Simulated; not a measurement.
# Cs2Cl4Ag2, revPBE with spin-orbit coupling: a self-consistent calculation at fixed positions

Program: an electronic-structure code (development build), plane waves with its own PAW datasets. The cell matches entry 1509264 of the Crystallography Open Database, at 0.981 times its volume per atom.

## Input

Lengths are in Å, energies in eV and positions fractional. Keys for the starting density, mixing and convergence are left out.

```yaml
crystal:
  lattice:
    - [2.17306813, 9.53922056, 0.0]
    - [2.17306813, -9.53922056, 0.0]
    - [0.0, 0.0, -5.64930141]
  atoms:
    - { symbol: Cs, position: [0.583, 0.417, 0.75] }
    - { symbol: Cs, position: [0.417, 0.583, 0.25] }
    - { symbol: Cl, position: [0.2199, 0.7801, 0.75] }
    - { symbol: Cl, position: [0.7801, 0.2199, 0.25] }
    - { symbol: Ag, position: [0.8001, 0.1999, 0.75] }
    - { symbol: Ag, position: [0.1999, 0.8001, 0.25] }
    - { symbol: Cl, position: [0.9295, 0.0705, 0.75] }
    - { symbol: Cl, position: [0.0705, 0.9295, 0.25] }
kpoints:
  mp_grid: { grid: [4, 4, 3], shift: [0.5, 0.5, 0.5] }
magnetization:
  noncollinear: true
  spin_orbit: true
scf:
  occupations: { method: fermi_dirac }
hamiltonian:
  pseudopotentials: { kind: paw_fr }
  xc: revpbe
basis:
  ecutwfc: 420
```

## Result

- Free energy: -30899.2876 eV per cell, -3862.4110 eV per atom (its zero depends on the PAW datasets)
- Energy extrapolated to zero smearing: -30899.2876 eV per cell
- Valence electrons: 84
- k-points at the start of the run: 12
- Spin: spinor wavefunctions, with every site's spin moment under 0.01 μB

Electrons near each atom are the smooth valence density's integral over a sphere (radii in Å: Cs 1.40, Cl 1.28, Ag 1.40). The spheres may overlap, only waves up to 11 Å⁻¹ are summed, and the values aren't ionic charges.

| Atom | Electrons |
|---|---|
| Cs 1 | 6.71 |
| Cs 2 | 6.71 |
| Cl 3 | 6.23 |
| Cl 4 | 6.23 |
| Ag 5 | 17.94 |
| Ag 6 | 17.94 |
| Cl 7 | 6.25 |
| Cl 8 | 6.25 |

Long-wave Fourier components of the smooth valence density, as its integral over the cell times exp(-iG·r), in electrons:

| h k l | d, Å | Re | Im |
|---|---|---|---|
| 1 -1 0 | 9.539 | -25.3 | 0.00 |
| 1 -1 1 | 4.861 | -13.6 | 0.00 |
| 1 -1 -1 | 4.861 | 13.6 | 0.00 |
| 2 -2 0 | 4.770 | 9.95 | 0.00 |
| 0 1 0 | 4.238 | 11.9 | 0.00 |
| 1 0 0 | 4.238 | 11.9 | 0.00 |
| 2 -2 1 | 3.644 | 19.5 | 0.00 |
| 2 -2 -1 | 3.644 | -19.5 | 0.00 |
| 1 -2 0 | 3.588 | -25.6 | 0.00 |
| 2 -1 0 | 3.588 | -25.6 | 0.00 |
| 0 1 1 | 3.390 | 25.2 | 0.00 |
| 0 1 -1 | 3.390 | -25.2 | 0.00 |
| 1 0 1 | 3.390 | -25.2 | 0.00 |
| 1 0 -1 | 3.390 | 25.2 | 0.00 |

This state isn't known to be the ground state.
